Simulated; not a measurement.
# Tl2Sc2Si, a composed functional: a self-consistent calculation at fixed positions

Program: an electronic-structure code (development build), plane waves with its own PAW datasets. The cell is a crystal's, with a point defect. It was generated, and needn't be a real material.

## Input

Lengths are in Å, energies in eV and positions fractional. Keys for the starting density, mixing and convergence are left out.

```yaml
crystal:
  lattice:
    - [-3.086969, 6.188687, 3.12414]
    - [3.086718, 0.020262, 3.083365]
    - [3.094643, 3.092013, 0.012336]
  atoms:
    - { symbol: Tl, position: [0.259495, 0.719433, 0.52794] }
    - { symbol: Tl, position: [0.750676, 0.255699, 0.513434] }
    - { symbol: Sc, position: [0.981988, 0.986729, 0.971996] }
    - { symbol: Sc, position: [0.482772, 0.480716, 0.019766] }
    - { symbol: Si, position: [0.582442, 0.920662, 0.196671] }
kpoints:
  mp_grid: { grid: [3, 5, 5], shift: [0.0, 0.5, 0.5] }
magnetization:
  spin_polarized: false
scf:
  occupations: { method: fermi_dirac }
  lower_state_search: "off"
hamiltonian:
  pseudopotentials: { kind: paw }
  xc: { exchange: { slater: 0.12, pbe: 0.88 }, correlation: pbe }
basis:
  ecutwfc: 420
```

## Result

- Free energy: -27678.6869 eV per cell, -5535.7374 eV per atom (its zero depends on the PAW datasets)
- Energy extrapolated to zero smearing: -27678.6188 eV per cell
- Valence electrons: 52
- k-points at the start of the run: 38
- Spin: not polarised

Electrons near each atom are the smooth valence density's integral over a sphere (radii in Å: Tl 1.40, Sc 1.40, Si 1.40). The spheres may overlap, only waves up to 11 Å⁻¹ are summed, and the values aren't ionic charges.

| Atom | Electrons |
|---|---|
| Tl 1 | 11.56 |
| Tl 2 | 11.53 |
| Sc 3 | 9.37 |
| Sc 4 | 9.76 |
| Si 5 | 3.83 |

Long-wave Fourier components of the smooth valence density, as its integral over the cell times exp(-iG·r), in electrons:

| h k l | d, Å | Re | Im |
|---|---|---|---|
| 1 0 0 | 7.159 | -3.47 | 1.62 |
| 0 1 1 | 3.730 | 2.15 | 0.67 |
| 1 0 1 | 3.717 | 1.10 | 3.83 |
| 0 1 0 | 3.710 | -0.40 | 0.37 |
| 2 0 0 | 3.579 | -1.40 | 2.80 |
| 1 1 1 | 3.579 | -2.95 | 6.34 |
| 0 0 1 | 3.560 | -1.38 | 0.89 |
| 1 -1 0 | 3.548 | -2.59 | 3.23 |
| 1 -1 -1 | 3.091 | 25.7 | -0.23 |
| 2 0 1 | 3.088 | 25.4 | -0.66 |
| 1 1 0 | 3.087 | 25.4 | 3.40 |
| 2 1 1 | 2.848 | -1.04 | 0.65 |
| 1 0 -1 | 2.834 | -1.01 | -2.41 |
| 2 -1 0 | 2.826 | 2.11 | -0.88 |

This state isn't known to be the ground state.
